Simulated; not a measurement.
# Co, a composed functional: a self-consistent calculation at fixed positions

Program: an electronic-structure code (development build), plane waves with its own PAW datasets. The cell is a known structure type with other elements put in, at an estimated volume. It was generated, and needn't be a real material.

## Input

Lengths are in Å, energies in eV and positions fractional. Keys for the starting density, mixing and convergence are left out.

```yaml
crystal:
  lattice:
    - [-1.412487, 1.412487, 1.412487]
    - [1.412487, -1.412487, 1.412487]
    - [1.412487, 1.412487, -1.412487]
  atoms:
    - { symbol: Co, position: [0.0, 0.0, 0.0], spin: 3.0 }
kpoints:
  mp_grid: { grid: [9, 9, 9], shift: [0, 0, 0] }
magnetization:
  spin_polarized: true
scf:
  occupations: { method: gaussian, width: 0.0417 }
hamiltonian:
  pseudopotentials: { kind: paw }
  xc: { exchange: pbesol, correlation: pbesol, exx: { coeff: 0.248 } }
basis:
  ecutwfc: 420
```

## Result

- Free energy: -5100.6274 eV per cell, -5100.6274 eV per atom (its zero depends on the PAW datasets)
- Energy extrapolated to zero smearing: -5100.6273 eV per cell
- Valence electrons: 17
- k-points at the start of the run: 35
- Spin: collinear
- Total spin moment of the cell: about 2.1 μB

Electrons near each atom are the smooth valence density's integral over a sphere (radii in Å: Co 1.39). The spheres may overlap, only waves up to 11 Å⁻¹ are summed, and the values aren't ionic charges. The spin moments are the program's own, from other spheres that don't overlap.

| Atom | Electrons | Spin moment, μB |
|---|---|---|
| Co 1 | 16.86 | 2.23 |

Long-wave Fourier components of the smooth valence density, as its integral over the cell times exp(-iG·r), in electrons:

| h k l | d, Å | Re | Im |
|---|---|---|---|
| 0 0 1 | 1.998 | 9.50 | 0.00 |
| 0 1 0 | 1.998 | 9.50 | 0.00 |
| 0 1 -1 | 1.998 | 9.50 | 0.00 |
| 1 0 0 | 1.998 | 9.50 | 0.00 |
| 1 0 -1 | 1.998 | 9.50 | 0.00 |
| 1 -1 0 | 1.998 | 9.50 | 0.00 |
| 1 1 -1 | 1.413 | 6.48 | 0.00 |
| 1 -1 1 | 1.413 | 6.48 | 0.00 |
| 1 -1 -1 | 1.413 | 6.47 | 0.00 |
| 0 1 1 | 1.153 | 4.74 | 0.00 |
| 0 1 -2 | 1.153 | 4.74 | 0.00 |
| 0 2 -1 | 1.153 | 4.76 | 0.00 |
| 1 0 1 | 1.153 | 4.76 | 0.00 |
| 1 0 -2 | 1.153 | 4.74 | 0.00 |

This state isn't known to be the ground state.
